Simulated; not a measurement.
# Cu2Sc2O4, r2SCAN +U: a self-consistent calculation at fixed positions

Program: an electronic-structure code (development build), plane waves with its own PAW datasets. The cell matches entry 4000166 of the Crystallography Open Database, at 1.019 times its volume per atom.

## Input

Lengths are in Å, energies in eV and positions fractional. Keys for the starting density, mixing and convergence are left out.

```yaml
crystal:
  lattice:
    - [3.25652011, 0.0, 0.0]
    - [-1.62826006, 2.82023076, 0.0]
    - [0.0, 0.0, 11.4965013]
  atoms:
    - { symbol: Cu, position: [0.3333, 0.6667, 0.25] }
    - { symbol: Cu, position: [0.6666, 0.3333, 0.75] }
    - { symbol: Sc, position: [0.0, 0.0, 0.0] }
    - { symbol: Sc, position: [0.0, 0.0, 0.5] }
    - { symbol: O, position: [0.3333, 0.6667, 0.08984] }
    - { symbol: O, position: [0.6666, 0.3333, 0.58984] }
    - { symbol: O, position: [0.3333, 0.6667, 0.41016] }
    - { symbol: O, position: [0.6667, 0.3334, 0.91016] }
kpoints:
  mp_grid: { grid: [6, 6, 2], shift: [0.0, 0.0, 0.0] }
magnetization:
  spin_polarized: true
scf:
  occupations: { method: fermi_dirac }
hamiltonian:
  pseudopotentials: { kind: paw }
  xc: r2scan
  hubbard:
    projectors: all-electron-ortho-atomic
    sites:
      - { species: Cu, l: d, u_eff: 1.98 }
      - { species: O, l: p, u_eff: 3.51 }
basis:
  ecutwfc: 500
```

## Result

- Free energy: -19822.6612 eV per cell, -2477.8326 eV per atom (its zero depends on the PAW datasets)
- Energy extrapolated to zero smearing: -19822.6612 eV per cell
- Valence electrons: 84
- k-points at the start of the run: 40
- Spin: collinear, with every site's spin moment under 0.01 μB

Electrons near each atom are the smooth valence density's integral over a sphere (radii in Å: Cu 1.40, Sc 1.40, O 0.95). The spheres may overlap, only waves up to 11 Å⁻¹ are summed, and the values aren't ionic charges.

| Atom | Electrons |
|---|---|
| Cu 1 | 18.93 |
| Cu 2 | 18.93 |
| Sc 3 | 9.73 |
| Sc 4 | 9.73 |
| O 5 | 5.84 |
| O 6 | 5.84 |
| O 7 | 5.84 |
| O 8 | 5.84 |

Long-wave Fourier components of the smooth valence density, as its integral over the cell times exp(-iG·r), in electrons:

| h k l | d, Å | Re | Im |
|---|---|---|---|
| 0 0 2 | 5.748 | -7.24 | 0.00 |
| 0 0 4 | 2.874 | 29.5 | 0.00 |
| 0 1 0 | 2.820 | -11.2 | 0.00 |
| 1 -1 0 | 2.820 | -11.2 | -0.01 |
| 1 0 0 | 2.820 | -11.2 | -0.01 |
| 0 1 1 | 2.739 | 32.1 | 0.00 |
| 0 1 -1 | 2.739 | -32.1 | 0.00 |
| 1 -1 1 | 2.739 | 32.1 | 0.01 |
| 1 -1 -1 | 2.739 | -32.1 | -0.01 |
| 1 0 1 | 2.739 | -32.1 | -0.01 |
| 1 0 -1 | 2.739 | 32.1 | 0.01 |
| 0 1 2 | 2.532 | 20.6 | 0.00 |
| 0 1 -2 | 2.532 | 20.6 | 0.00 |
| 1 -1 2 | 2.532 | 20.6 | 0.00 |

This state isn't known to be the ground state.
